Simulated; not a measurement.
# Ga2Ni4Hf2Tb2Al4Sn4, PBE: a self-consistent calculation at fixed positions

Program: an electronic-structure code (development build), plane waves with its own PAW datasets. The cell is a stack of two films. It was generated, and needn't be a real material.

## Input

Lengths are in Å, energies in eV and positions fractional. Keys for the starting density, mixing and convergence are left out.

```yaml
crystal:
  lattice:
    - [4.399404, -0.082137, 0.151685]
    - [-2.270835, 3.864807, -0.11636]
    - [0.774338, -0.23884, 23.317423]
  atoms:
    - { symbol: Ga, position: [0.257767, 0.435754, 0.055046] }
    - { symbol: Ga, position: [0.942494, 0.852092, 0.207813] }
    - { symbol: Ni, position: [0.978312, 0.837895, 0.090771] }
    - { symbol: Ni, position: [0.589357, 0.154266, 0.244578] }
    - { symbol: Ni, position: [0.626933, 0.147205, 0.01365] }
    - { symbol: Ni, position: [0.32712, 0.508461, 0.171528] }
    - { symbol: Hf, position: [0.617301, 0.162002, 0.131612] }
    - { symbol: Hf, position: [0.266451, 0.497559, 0.272551] }
    - { symbol: Tb, position: [0.550477, 0.902205, 0.478497] }
    - { symbol: Tb, position: [0.523063, 0.856437, 0.811295] }
    - { symbol: Al, position: [0.868493, 0.550411, 0.36528] }
    - { symbol: Al, position: [0.896847, 0.552724, 0.687261] }
    - { symbol: Al, position: [0.270432, 0.232307, 0.60288] }
    - { symbol: Al, position: [0.166274, 0.211573, 0.929149] }
    - { symbol: Sn, position: [0.874918, 0.530269, 0.573762] }
    - { symbol: Sn, position: [0.900454, 0.529789, 0.898709] }
    - { symbol: Sn, position: [0.220856, 0.189993, 0.397402] }
    - { symbol: Sn, position: [0.218669, 0.239855, 0.720389] }
kpoints:
  mp_grid: { grid: [5, 5, 1], shift: [0.0, 0.0, 0.5] }
magnetization:
  spin_polarized: false
scf:
  occupations: { method: fermi_dirac }
  lower_state_search: "off"
hamiltonian:
  pseudopotentials: { kind: paw }
  xc: pbe
basis:
  ecutwfc: 420
```

## Result

- Free energy: -108493.9453 eV per cell, -6027.4414 eV per atom (its zero depends on the PAW datasets)
- Energy extrapolated to zero smearing: -108492.9525 eV per cell
- Valence electrons: 256
- k-points at the start of the run: 13
- Spin: not polarised

Electrons near each atom are the smooth valence density's integral over a sphere (radii in Å: Ga 1.40, Ni 1.38, Hf 1.40, Tb 1.40, Al 1.40, Sn 1.40). The spheres may overlap, only waves up to 11 Å⁻¹ are summed, and the values aren't ionic charges.

| Atom | Electrons |
|---|---|
| Ga 1 | 12.02 |
| Ga 2 | 12.20 |
| Ni 3 | 17.58 |
| Ni 4 | 17.77 |
| Ni 5 | 17.29 |
| Ni 6 | 17.92 |
| Hf 7 | 24.03 |
| Hf 8 | 24.08 |
| Tb 9 | 16.82 |
| Tb 10 | 16.82 |
| Al 11 | 2.16 |
| Al 12 | 2.10 |
| Al 13 | 2.19 |
| Al 14 | 2.04 |
| Sn 15 | 12.58 |
| Sn 16 | 12.47 |
| Sn 17 | 12.52 |
| Sn 18 | 12.53 |

Long-wave Fourier components of the smooth valence density, as its integral over the cell times exp(-iG·r), in electrons:

| h k l | d, Å | Re | Im |
|---|---|---|---|
| 0 0 1 | 23.274 | 42.1 | -68.1 |
| 0 0 2 | 11.637 | -22.1 | -39.5 |
| 0 0 3 | 7.758 | -37.7 | -7.18 |
| 0 0 4 | 5.818 | 15.3 | -6.28 |
| 0 0 5 | 4.655 | -4.10 | -24.0 |
| 0 0 6 | 3.879 | -25.1 | 0.39 |
| 1 -1 0 | 3.868 | -23.5 | 17.1 |
| 1 -1 1 | 3.858 | -6.01 | -7.61 |
| 0 1 0 | 3.821 | 0.55 | -22.0 |
| 0 1 -1 | 3.782 | 20.2 | -13.0 |
| 1 -1 -1 | 3.773 | -23.8 | -6.11 |
| 0 1 1 | 3.759 | -14.9 | -5.77 |
| 1 0 0 | 3.748 | -28.6 | -6.27 |
| 1 -1 2 | 3.748 | -34.5 | -22.1 |

This state isn't known to be the ground state.
